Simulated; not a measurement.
# Te2Th2O2, r2SCAN: a self-consistent calculation at fixed positions

Program: an electronic-structure code (development build), plane waves with its own PAW datasets. The cell is a known structure type with other elements put in, at an estimated volume, with no exact symmetry. It was generated, and needn't be a real material.

## Input

Lengths are in Å, energies in eV and positions fractional. Keys for the starting density, mixing and convergence are left out.

```yaml
crystal:
  lattice:
    - [4.12428794, -0.0284402, -0.02098113]
    - [-0.0284402, 4.12070085, -0.06865589]
    - [-0.03841558, -0.12570397, 7.49956353]
  atoms:
    - { symbol: Te, position: [0.252229, 0.300341, 0.615955], spin: 0.1667 }
    - { symbol: Te, position: [0.725103, 0.762645, 0.351481], spin: 0.1667 }
    - { symbol: Th, position: [0.186736, 0.231881, 0.132318], spin: 0.1667 }
    - { symbol: Th, position: [0.736037, 0.708892, 0.804371], spin: 0.1667 }
    - { symbol: O, position: [0.772161, 0.299518, 0.979569], spin: 0.1667 }
    - { symbol: O, position: [0.192074, 0.773108, 0.990296], spin: 0.1667 }
kpoints:
  mp_grid: { grid: [5, 5, 3], shift: [0.5, 0.5, 0.0] }
magnetization:
  spin_polarized: true
scf:
  occupations: { method: fermi_dirac, width: 0.0206 }
hamiltonian:
  pseudopotentials: { kind: paw }
  xc: r2scan
basis:
  ecutwfc: 500
total_charge: 1.0
```

## Result

- Free energy: -41639.9993 eV per cell, -6939.9999 eV per atom (its zero depends on the PAW datasets)
- Energy extrapolated to zero smearing: -41639.9972 eV per cell
- Valence electrons: 67
- k-points at the start of the run: 38
- Spin: collinear, with every site's spin moment under 0.01 μB

Electrons near each atom are the smooth valence density's integral over a sphere (radii in Å: Te 1.40, Th 1.40, O 0.95). The spheres may overlap, only waves up to 11 Å⁻¹ are summed, and the values aren't ionic charges.

| Atom | Electrons |
|---|---|
| Te 1 | 14.20 |
| Te 2 | 14.10 |
| Th 3 | 8.67 |
| Th 4 | 8.55 |
| O 5 | 5.85 |
| O 6 | 5.80 |

Long-wave Fourier components of the smooth valence density, as its integral over the cell times exp(-iG·r), in electrons:

| h k l | d, Å | Re | Im |
|---|---|---|---|
| 0 0 1 | 7.496 | 1.75 | 1.05 |
| 1 0 0 | 4.124 | 2.51 | 0.58 |
| 0 1 0 | 4.119 | -4.50 | 0.58 |
| 0 0 2 | 3.748 | 3.00 | -0.63 |
| 0 1 -1 | 3.662 | -6.11 | 4.54 |
| 1 0 -1 | 3.629 | -2.20 | 0.91 |
| 1 0 1 | 3.597 | 11.9 | -0.07 |
| 0 1 1 | 3.560 | 8.48 | -5.13 |
| 1 -1 0 | 2.935 | 16.5 | 2.33 |
| 1 1 0 | 2.894 | -15.7 | -1.69 |
| 0 1 -2 | 2.820 | 21.3 | -7.74 |
| 1 0 -2 | 2.788 | 25.4 | -3.36 |
| 1 0 2 | 2.759 | -19.8 | -7.76 |
| 1 -1 1 | 2.748 | -14.7 | -6.84 |

This state isn't known to be the ground state.
